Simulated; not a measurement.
# Mg2Bi2As2, PBE: a self-consistent calculation at fixed positions

Program: an electronic-structure code (development build), plane waves with its own PAW datasets. The cell is a known structure type with other elements put in, at an estimated volume. It was generated, and needn't be a real material.

## Input

Lengths are in Å, energies in eV and positions fractional. Keys for the starting density, mixing and convergence are left out.

```yaml
crystal:
  lattice:
    - [4.751832, 0.0, 0.0]
    - [0.0, 4.751832, 0.0]
    - [0.0, 0.0, 7.670415]
  atoms:
    - { symbol: Mg, position: [0.0, 0.0, 0.0] }
    - { symbol: Mg, position: [0.5, 0.5, 0.0] }
    - { symbol: Bi, position: [0.5, 0.0, 0.6539] }
    - { symbol: Bi, position: [0.0, 0.5, 0.3461] }
    - { symbol: As, position: [0.5, 0.0, 0.2234] }
    - { symbol: As, position: [0.0, 0.5, 0.7766] }
kpoints:
  mp_grid: { grid: [4, 4, 3], shift: [0.0, 0.0, 0.5] }
magnetization:
  spin_polarized: false
scf:
  occupations: { method: gaussian, width: 0.1994 }
  lower_state_search: "off"
hamiltonian:
  pseudopotentials: { kind: paw }
  xc: pbe
basis:
  ecutwfc: 420
```

## Result

- Free energy: -38352.8062 eV per cell, -6392.1344 eV per atom (its zero depends on the PAW datasets)
- Energy extrapolated to zero smearing: -38352.7476 eV per cell
- Valence electrons: 80
- k-points at the start of the run: 12
- Spin: not polarised

Electrons near each atom are the smooth valence density's integral over a sphere (radii in Å: Mg 1.40, Bi 1.40, As 1.40). The spheres may overlap, only waves up to 11 Å⁻¹ are summed, and the values aren't ionic charges.

| Atom | Electrons |
|---|---|
| Mg 1 | 8.77 |
| Mg 2 | 8.77 |
| Bi 3 | 12.63 |
| Bi 4 | 12.63 |
| As 5 | 13.80 |
| As 6 | 13.80 |

Long-wave Fourier components of the smooth valence density, as its integral over the cell times exp(-iG·r), in electrons:

| h k l | d, Å | Re | Im |
|---|---|---|---|
| 0 0 1 | 7.670 | 7.98 | 0.00 |
| 0 1 1 | 4.040 | 0.00 | -6.55 |
| 0 1 -1 | 4.040 | 0.00 | 6.55 |
| 1 0 1 | 4.040 | 0.00 | 6.55 |
| 1 0 -1 | 4.040 | 0.00 | -6.55 |
| 0 0 2 | 3.835 | -13.2 | 0.00 |
| 1 1 0 | 3.360 | -24.3 | 0.00 |
| 1 -1 0 | 3.360 | -24.3 | 0.00 |
| 1 1 1 | 3.078 | 19.9 | 0.00 |
| 1 1 -1 | 3.078 | 19.9 | 0.00 |
| 1 -1 1 | 3.078 | 19.9 | 0.00 |
| 1 -1 -1 | 3.078 | 19.9 | 0.00 |
| 0 1 2 | 2.984 | 0.00 | -21.1 |
| 0 1 -2 | 2.984 | 0.00 | 21.1 |

This state isn't known to be the ground state.
